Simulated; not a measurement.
# Ba3Cd2Sb4, PBE: a self-consistent calculation at fixed positions

Program: an electronic-structure code (development build), plane waves with its own PAW datasets. The cell matches entry 4306710 of the Crystallography Open Database, at 1.037 times its volume per atom.

## Input

Lengths are in Å, energies in eV and positions fractional. Keys for the starting density, mixing and convergence are left out.

```yaml
crystal:
  lattice:
    - [0.0, 4.92732, 0.0]
    - [9.027143, -2.46366, 0.0]
    - [2.940651, 0.0, -7.200821]
  atoms:
    - { symbol: Ba, position: [0.14194, 0.28388, 0.40969] }
    - { symbol: Ba, position: [0.85806, 0.71612, 0.59031] }
    - { symbol: Ba, position: [0.0, 0.0, 0.0] }
    - { symbol: Cd, position: [0.33167, 0.66334, 0.97174] }
    - { symbol: Cd, position: [0.66833, 0.33666, 0.02826] }
    - { symbol: Sb, position: [0.20771, 0.41542, 0.80346] }
    - { symbol: Sb, position: [0.79229, 0.58458, 0.19654] }
    - { symbol: Sb, position: [0.49775, 0.9955, 0.68486] }
    - { symbol: Sb, position: [0.50225, 0.0045, 0.31514] }
kpoints:
  mp_grid: { grid: [4, 2, 3], shift: [0.0, 0.0, 0.0] }
magnetization:
  spin_polarized: false
scf:
  occupations: { method: fermi_dirac }
  lower_state_search: "off"
hamiltonian:
  pseudopotentials: { kind: paw }
  xc: pbe
basis:
  ecutwfc: 420
```

## Result

- Free energy: -60302.6261 eV per cell, -6700.2918 eV per atom (its zero depends on the PAW datasets)
- Energy extrapolated to zero smearing: -60302.5973 eV per cell
- Valence electrons: 130
- k-points at the start of the run: 14
- Spin: not polarised

Electrons near each atom are the smooth valence density's integral over a sphere (radii in Å: Ba 1.40, Cd 1.40, Sb 1.40). The spheres may overlap, only waves up to 11 Å⁻¹ are summed, and the values aren't ionic charges.

| Atom | Electrons |
|---|---|
| Ba 1 | 7.35 |
| Ba 2 | 7.35 |
| Ba 3 | 7.38 |
| Cd 4 | 18.70 |
| Cd 5 | 18.70 |
| Sb 6 | 13.15 |
| Sb 7 | 13.15 |
| Sb 8 | 13.15 |
| Sb 9 | 13.15 |

Long-wave Fourier components of the smooth valence density, as its integral over the cell times exp(-iG·r), in electrons:

| h k l | d, Å | Re | Im |
|---|---|---|---|
| 0 1 0 | 8.357 | -10.9 | 0.00 |
| 0 0 1 | 7.201 | 29.1 | 0.00 |
| 0 1 1 | 6.894 | -28.0 | 0.00 |
| 1 0 0 | 4.726 | -20.1 | 0.00 |
| 1 -1 0 | 4.726 | -20.1 | 0.00 |
| 0 1 -1 | 4.654 | -24.3 | 0.00 |
| 0 2 1 | 4.410 | -18.4 | 0.00 |
| 0 2 0 | 4.179 | 13.9 | 0.00 |
| 1 0 1 | 4.160 | 16.2 | 0.00 |
| 1 -1 -1 | 4.160 | 16.2 | 0.00 |
| 0 1 2 | 3.883 | -4.51 | 0.00 |
| 1 0 -1 | 3.771 | -25.1 | 0.00 |
| 1 -1 1 | 3.771 | -25.1 | 0.00 |
| 1 1 0 | 3.691 | -8.81 | 0.00 |

This state isn't known to be the ground state.
